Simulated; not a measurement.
# Y2O2Ca2, PBE: a self-consistent calculation at fixed positions

Program: an electronic-structure code (development build), plane waves with its own PAW datasets. The cell is a known structure type with other elements put in, at an estimated volume. It was generated, and needn't be a real material.

## Input

Lengths are in Å, energies in eV and positions fractional. Keys for the starting density, mixing and convergence are left out.

```yaml
crystal:
  lattice:
    - [3.895046, 0.0, 0.0]
    - [0.0, 3.895046, 0.0]
    - [0.0, 0.0, 6.583556]
  atoms:
    - { symbol: "Y", position: [0.0, 0.5, 0.18] }
    - { symbol: "Y", position: [0.5, 0.0, 0.82] }
    - { symbol: O, position: [0.0, 0.0, 0.0] }
    - { symbol: O, position: [0.5, 0.5, 0.0] }
    - { symbol: Ca, position: [0.0, 0.5, 0.64] }
    - { symbol: Ca, position: [0.5, 0.0, 0.36] }
kpoints:
  mp_grid: { grid: [5, 5, 3], shift: [0.0, 0.0, 0.0] }
magnetization:
  spin_polarized: false
scf:
  occupations: { method: fermi_dirac }
  lower_state_search: "off"
hamiltonian:
  pseudopotentials: { kind: paw }
  xc: pbe
basis:
  ecutwfc: 420
```

## Result

- Free energy: -12466.9405 eV per cell, -2077.8234 eV per atom (its zero depends on the PAW datasets)
- Energy extrapolated to zero smearing: -12466.8546 eV per cell
- Valence electrons: 54
- k-points at the start of the run: 12
- Spin: not polarised

Electrons near each atom are the smooth valence density's integral over a sphere (radii in Å: Y 1.40, O 0.95, Ca 1.40). The spheres may overlap, only waves up to 11 Å⁻¹ are summed, and the values aren't ionic charges.

| Atom | Electrons |
|---|---|
| Y 1 | 9.22 |
| Y 2 | 9.22 |
| O 3 | 5.71 |
| O 4 | 5.71 |
| Ca 5 | 8.80 |
| Ca 6 | 8.80 |

Long-wave Fourier components of the smooth valence density, as its integral over the cell times exp(-iG·r), in electrons:

| h k l | d, Å | Re | Im |
|---|---|---|---|
| 0 0 1 | 6.584 | 7.92 | 0.00 |
| 0 1 1 | 3.352 | 0.00 | 1.35 |
| 0 1 -1 | 3.352 | 0.00 | -1.35 |
| 1 0 1 | 3.352 | 0.00 | -1.35 |
| 1 0 -1 | 3.352 | 0.00 | 1.35 |
| 0 0 2 | 3.292 | 0.21 | 0.00 |
| 1 1 0 | 2.754 | -11.3 | 0.00 |
| 1 -1 0 | 2.754 | -11.3 | 0.00 |
| 1 1 1 | 2.541 | 10.3 | 0.00 |
| 1 1 -1 | 2.541 | 10.3 | 0.00 |
| 1 -1 1 | 2.541 | 10.3 | 0.00 |
| 1 -1 -1 | 2.541 | 10.3 | 0.00 |
| 0 1 2 | 2.514 | 0.00 | 15.9 |
| 0 1 -2 | 2.514 | 0.00 | -15.9 |

This state isn't known to be the ground state.
